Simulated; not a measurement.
# Tl2Sn2, r2SCAN: a self-consistent calculation at fixed positions

Program: an electronic-structure code (development build), plane waves with its own PAW datasets. The cell matches entry 1539744 of the Crystallography Open Database, at 1.017 times its volume per atom.

## Input

Lengths are in Å, energies in eV and positions fractional. Keys for the starting density, mixing and convergence are left out.

```yaml
crystal:
  lattice:
    - [5.140593, 0.0, 0.0]
    - [0.0, 5.140593, 0.0]
    - [0.0, 0.0, 4.399471]
  atoms:
    - { symbol: Tl, position: [0.5, 0.5, 0.0] }
    - { symbol: Sn, position: [0.0, 0.5, 0.5] }
    - { symbol: Sn, position: [0.5, 0.0, 0.5] }
    - { symbol: Tl, position: [0.0, 0.0, 0.0] }
kpoints:
  mp_grid: { grid: [4, 4, 4], shift: [0.5, 0.5, 0.5] }
magnetization:
  spin_polarized: false
scf:
  occupations: { method: fermi_dirac, width: 0.0658 }
  lower_state_search: "off"
hamiltonian:
  pseudopotentials: { kind: paw }
  xc: r2scan
basis:
  ecutwfc: 500
```

## Result

- Free energy: -34993.7862 eV per cell, -8748.4465 eV per atom (its zero depends on the PAW datasets)
- Energy extrapolated to zero smearing: -34993.7667 eV per cell
- Valence electrons: 54
- k-points at the start of the run: 6
- Spin: not polarised

Electrons near each atom are the smooth valence density's integral over a sphere (radii in Å: Tl 1.40, Sn 1.40). The spheres may overlap, only waves up to 11 Å⁻¹ are summed, and the values aren't ionic charges.

| Atom | Electrons |
|---|---|
| Tl 1 | 11.25 |
| Sn 2 | 12.07 |
| Sn 3 | 12.07 |
| Tl 4 | 11.25 |

Long-wave Fourier components of the smooth valence density, as its integral over the cell times exp(-iG·r), in electrons:

| h k l | d, Å | Re | Im |
|---|---|---|---|
| 0 0 1 | 4.399 | -2.16 | 0.00 |
| 1 1 0 | 3.635 | -2.27 | 0.00 |
| 1 -1 0 | 3.635 | -2.27 | 0.00 |
| 1 1 1 | 2.802 | 28.0 | 0.00 |
| 1 1 -1 | 2.802 | 28.0 | 0.00 |
| 1 -1 1 | 2.802 | 28.0 | 0.00 |
| 1 -1 -1 | 2.802 | 28.0 | 0.00 |
| 0 2 0 | 2.570 | 25.5 | 0.00 |
| 2 0 0 | 2.570 | 25.5 | 0.00 |
| 0 2 1 | 2.219 | -2.66 | 0.00 |
| 0 2 -1 | 2.219 | -2.66 | 0.00 |
| 2 0 1 | 2.219 | -2.66 | 0.00 |
| 2 0 -1 | 2.219 | -2.66 | 0.00 |
| 0 0 2 | 2.200 | 20.8 | 0.00 |

This state isn't known to be the ground state.
